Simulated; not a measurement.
# MnGa6Gd2, PBE: a self-consistent calculation at fixed positions

Program: an electronic-structure code (development build), plane waves with its own PAW datasets. The cell is strained, with displaced atoms. It was generated, and needn't be a real material.

## Input

Lengths are in Å, energies in eV and positions fractional. Keys for the starting density, mixing and convergence are left out.

```yaml
crystal:
  lattice:
    - [0.002864, 4.384211, 4.373491]
    - [4.377663, 0.001099, 4.375257]
    - [4.371133, 4.379447, 0.007629]
  atoms:
    - { symbol: Mn, position: [0.498303, 0.500985, 0.491773] }
    - { symbol: Ga, position: [0.769005, 0.21855, 0.234493] }
    - { symbol: Ga, position: [0.218932, 0.797544, 0.211375] }
    - { symbol: Ga, position: [0.221818, 0.777776, 0.78122] }
    - { symbol: Ga, position: [0.776607, 0.217841, 0.788896] }
    - { symbol: Ga, position: [0.219379, 0.213128, 0.775335] }
    - { symbol: Ga, position: [0.782284, 0.786147, 0.214562] }
    - { symbol: Gd, position: [0.232212, 0.253209, 0.262962] }
    - { symbol: Gd, position: [0.744351, 0.751233, 0.737446] }
kpoints:
  mp_grid: { grid: [4, 4, 4], shift: [0.0, 0.0, 0.0] }
magnetization:
  spin_polarized: false
scf:
  occupations: { method: fermi_dirac }
  lower_state_search: "off"
hamiltonian:
  pseudopotentials: { kind: paw }
  xc: pbe
basis:
  ecutwfc: 420
```

## Result

- Free energy: -45251.6961 eV per cell, -5027.9662 eV per atom (its zero depends on the PAW datasets)
- Energy extrapolated to zero smearing: -45250.8252 eV per cell
- Valence electrons: 129
- k-points at the start of the run: 36
- Spin: not polarised

Electrons near each atom are the smooth valence density's integral over a sphere (radii in Å: Mn 1.40, Ga 1.40, Gd 1.40). The spheres may overlap, only waves up to 11 Å⁻¹ are summed, and the values aren't ionic charges.

| Atom | Electrons |
|---|---|
| Mn 1 | 14.67 |
| Ga 2 | 12.18 |
| Ga 3 | 12.18 |
| Ga 4 | 12.16 |
| Ga 5 | 12.15 |
| Ga 6 | 12.18 |
| Ga 7 | 12.18 |
| Gd 8 | 15.91 |
| Gd 9 | 15.91 |

Long-wave Fourier components of the smooth valence density, as its integral over the cell times exp(-iG·r), in electrons:

| h k l | d, Å | Re | Im |
|---|---|---|---|
| 1 1 1 | 5.056 | 1.58 | -0.68 |
| 0 1 0 | 5.054 | 1.53 | -0.12 |
| 1 0 0 | 5.052 | -0.24 | 0.07 |
| 0 0 1 | 5.044 | -2.47 | -0.71 |
| 1 0 1 | 4.381 | 8.86 | -1.32 |
| 0 1 1 | 4.373 | 8.14 | 1.43 |
| 1 1 0 | 4.370 | 8.79 | -1.38 |
| 1 -1 0 | 3.096 | 16.3 | 0.58 |
| 2 1 1 | 3.096 | 16.3 | 3.91 |
| 1 2 1 | 3.095 | 16.7 | -0.60 |
| 1 1 2 | 3.094 | 16.0 | 5.14 |
| 0 1 -1 | 3.092 | 17.4 | 1.51 |
| 1 0 -1 | 3.088 | 15.6 | 0.69 |
| 2 0 1 | 2.642 | -13.1 | -0.85 |

This state isn't known to be the ground state.
